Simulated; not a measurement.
# Au2Ba2Tl2, PBE0: a self-consistent calculation at fixed positions

Program: an electronic-structure code (development build), plane waves with its own PAW datasets. The cell is a known structure type with other elements put in, at an estimated volume. It was generated, and needn't be a real material.

## Input

Lengths are in Å, energies in eV and positions fractional. Keys for the starting density, mixing and convergence are left out.

```yaml
crystal:
  lattice:
    - [4.817554, 0.0, 0.0]
    - [-2.408777, 4.172128, 0.0]
    - [0.0, 0.0, 9.438184]
  atoms:
    - { symbol: Au, position: [0.0, 0.0, 0.0] }
    - { symbol: Au, position: [0.0, 0.0, 0.5] }
    - { symbol: Ba, position: [0.3333, 0.6667, 0.25] }
    - { symbol: Ba, position: [0.6666, 0.3333, 0.75] }
    - { symbol: Tl, position: [0.3333, 0.6667, 0.75] }
    - { symbol: Tl, position: [0.6666, 0.3333, 0.25] }
kpoints:
  mp_grid: { grid: [3, 3, 1], shift: [0, 0, 0] }
magnetization:
  spin_polarized: false
scf:
  occupations: { method: fermi_dirac }
hamiltonian:
  pseudopotentials: { kind: paw }
  xc: pbe0
basis:
  ecutwfc: 420
```

## Result

The hybrid ran on the mesh above. Its free energy and density were then corrected to a 4×4×2 mesh, by adding the change that a PBE run showed between the two meshes.

- Free energy: -61091.2284 eV per cell, -10181.8714 eV per atom (its zero depends on the PAW datasets)
- Valence electrons: 84
- k-points at the start of the run: 4
- Spin: not polarised

Electrons near each atom are the smooth valence density's integral over a sphere (radii in Å: Au 1.40, Ba 1.40, Tl 1.40). The spheres may overlap, only waves up to 11 Å⁻¹ are summed, and the values aren't ionic charges.

| Atom | Electrons |
|---|---|
| Au 1 | 17.72 |
| Au 2 | 17.72 |
| Ba 3 | 7.55 |
| Ba 4 | 7.55 |
| Tl 5 | 11.48 |
| Tl 6 | 11.48 |

Long-wave Fourier components of the smooth valence density, as its integral over the cell times exp(-iG·r), in electrons:

| h k l | d, Å | Re | Im |
|---|---|---|---|
| 0 0 2 | 4.719 | -0.71 | 0.00 |
| 0 1 0 | 4.172 | 15.0 | 0.00 |
| 1 0 0 | 4.172 | 15.0 | 0.00 |
| 1 -1 0 | 4.172 | 15.0 | 0.00 |
| 0 1 1 | 3.816 | -6.44 | 0.00 |
| 0 1 -1 | 3.816 | 6.44 | 0.00 |
| 1 0 1 | 3.816 | 6.44 | 0.00 |
| 1 0 -1 | 3.816 | -6.44 | 0.00 |
| 1 -1 1 | 3.816 | -6.44 | 0.00 |
| 1 -1 -1 | 3.816 | 6.44 | 0.00 |
| 0 1 2 | 3.126 | 35.2 | 0.00 |
| 0 1 -2 | 3.126 | 35.2 | 0.00 |
| 1 0 2 | 3.126 | 35.1 | 0.00 |
| 1 0 -2 | 3.126 | 35.1 | 0.00 |

This state isn't known to be the ground state.
